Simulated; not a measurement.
# Cs2Cu2SSe7, r2SCAN: a self-consistent calculation at fixed positions

Program: an electronic-structure code (development build), plane waves with its own PAW datasets. The cell is a crystal's, with a point defect. It was generated, and needn't be a real material.

## Input

Lengths are in Å, energies in eV and positions fractional. Keys for the starting density, mixing and convergence are left out.

```yaml
crystal:
  lattice:
    - [5.878748, 0.061619, 0.031599]
    - [-2.647211, 7.160959, -0.127541]
    - [-1.182891, -3.284435, 9.071434]
  atoms:
    - { symbol: Cs, position: [0.391147, 0.647884, 0.261633] }
    - { symbol: Cs, position: [0.633118, 0.343983, 0.738067] }
    - { symbol: Cu, position: [0.260114, 0.00334, 0.005143] }
    - { symbol: Cu, position: [0.754709, 0.981637, 0.987176] }
    - { symbol: S, position: [0.01574, 0.08181, 0.82254] }
    - { symbol: Se, position: [0.999578, 0.91976, 0.176905] }
    - { symbol: Se, position: [0.680597, 0.273336, 0.136958] }
    - { symbol: Se, position: [0.313404, 0.704225, 0.856707] }
    - { symbol: Se, position: [0.088859, 0.176923, 0.360246] }
    - { symbol: Se, position: [0.905868, 0.808911, 0.627412] }
    - { symbol: Se, position: [0.744094, 0.23712, 0.356967] }
    - { symbol: Se, position: [0.26587, 0.743945, 0.649615] }
kpoints:
  mp_grid: { grid: [4, 3, 2], shift: [0.5, 0.0, 0.0] }
magnetization:
  spin_polarized: false
scf:
  occupations: { method: fermi_dirac, width: 0.0956 }
  lower_state_search: "off"
hamiltonian:
  pseudopotentials: { kind: paw }
  xc: r2scan
total_charge: 2
basis:
  ecutwfc: 500
```

## Result

- Free energy: -63902.5907 eV per cell, -5325.2159 eV per atom (its zero depends on the PAW datasets)
- Energy extrapolated to zero smearing: -63902.4771 eV per cell
- Valence electrons: 172
- k-points at the start of the run: 12
- Spin: not polarised

Electrons near each atom are the smooth valence density's integral over a sphere (radii in Å: Cs 1.40, Cu 1.40, S 1.32, Se 1.40). The spheres may overlap, only waves up to 11 Å⁻¹ are summed, and the values aren't ionic charges.

| Atom | Electrons |
|---|---|
| Cs 1 | 6.63 |
| Cs 2 | 6.64 |
| Cu 3 | 18.39 |
| Cu 4 | 18.37 |
| S 5 | 5.27 |
| Se 6 | 15.30 |
| Se 7 | 15.09 |
| Se 8 | 15.21 |
| Se 9 | 15.35 |
| Se 10 | 15.03 |
| Se 11 | 15.16 |
| Se 12 | 15.19 |

Long-wave Fourier components of the smooth valence density, as its integral over the cell times exp(-iG·r), in electrons:

| h k l | d, Å | Re | Im |
|---|---|---|---|
| 0 0 1 | 9.025 | 25.3 | -7.84 |
| 0 1 0 | 6.724 | 50.9 | 6.12 |
| 0 1 -1 | 6.633 | 76.6 | 12.9 |
| 1 0 0 | 5.371 | 19.3 | 0.53 |
| 1 -1 0 | 5.337 | -10.3 | -1.82 |
| 1 0 -1 | 5.202 | -33.8 | 7.70 |
| 1 -1 1 | 4.678 | -4.68 | -11.1 |
| 0 1 1 | 4.660 | -13.3 | -7.72 |
| 0 1 -2 | 4.569 | 0.68 | 2.95 |
| 1 -1 -1 | 4.514 | -2.70 | 6.14 |
| 0 0 2 | 4.513 | -2.87 | -5.82 |
| 1 0 1 | 4.191 | 7.29 | -9.69 |
| 1 0 -2 | 3.959 | -13.3 | 8.15 |
| 1 1 -1 | 3.804 | 14.6 | 9.26 |

This state isn't known to be the ground state.
